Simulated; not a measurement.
# SnNi2Cu, PBE: a self-consistent calculation at fixed positions

Program: an electronic-structure code (development build), plane waves with its own PAW datasets. The cell matches entry 1525446 of the Crystallography Open Database, at 0.998 times its volume per atom.

## Input

Lengths are in Å, energies in eV and positions fractional. Keys for the starting density, mixing and convergence are left out.

```yaml
crystal:
  lattice:
    - [0.0, 2.964069, 2.964069]
    - [2.964069, 0.0, 2.964069]
    - [2.964069, 2.964069, 0.0]
  atoms:
    - { symbol: Sn, position: [0.5, 0.5, 0.5] }
    - { symbol: Ni, position: [0.25, 0.25, 0.25] }
    - { symbol: Ni, position: [0.75, 0.75, 0.75] }
    - { symbol: Cu, position: [0.0, 0.0, 0.0] }
kpoints:
  mp_grid: { grid: [5, 5, 5], shift: [0.0, 0.0, 0.0] }
magnetization:
  spin_polarized: false
scf:
  occupations: { method: fermi_dirac }
  lower_state_search: "off"
hamiltonian:
  pseudopotentials: { kind: paw }
  xc: pbe
basis:
  ecutwfc: 420
```

## Result

- Free energy: -24329.3743 eV per cell, -6082.3436 eV per atom (its zero depends on the PAW datasets)
- Energy extrapolated to zero smearing: -24329.3511 eV per cell
- Valence electrons: 69
- k-points at the start of the run: 10
- Spin: not polarised

Electrons near each atom are the smooth valence density's integral over a sphere (radii in Å: Sn 1.40, Ni 1.38, Cu 1.40). The spheres may overlap, only waves up to 11 Å⁻¹ are summed, and the values aren't ionic charges.

| Atom | Electrons |
|---|---|
| Sn 1 | 12.68 |
| Ni 2 | 17.93 |
| Ni 3 | 17.93 |
| Cu 4 | 18.94 |

Long-wave Fourier components of the smooth valence density, as its integral over the cell times exp(-iG·r), in electrons:

| h k l | d, Å | Re | Im |
|---|---|---|---|
| 1 1 1 | 3.423 | 6.34 | 0.00 |
| 0 0 1 | 3.423 | 6.34 | 0.00 |
| 0 1 0 | 3.423 | 6.34 | 0.00 |
| 1 0 0 | 3.423 | 6.34 | 0.00 |
| 0 1 1 | 2.964 | -4.58 | 0.00 |
| 1 0 1 | 2.964 | -4.58 | 0.00 |
| 1 1 0 | 2.964 | -4.58 | 0.00 |
| 1 1 2 | 2.096 | 39.1 | 0.00 |
| 1 2 1 | 2.096 | 39.1 | 0.00 |
| 1 -1 0 | 2.096 | 39.1 | 0.00 |
| 2 1 1 | 2.096 | 39.1 | 0.00 |
| 0 1 -1 | 2.096 | 39.1 | 0.00 |
| 1 0 -1 | 2.096 | 39.1 | 0.00 |
| 2 2 1 | 1.787 | 5.90 | 0.00 |

This state isn't known to be the ground state.
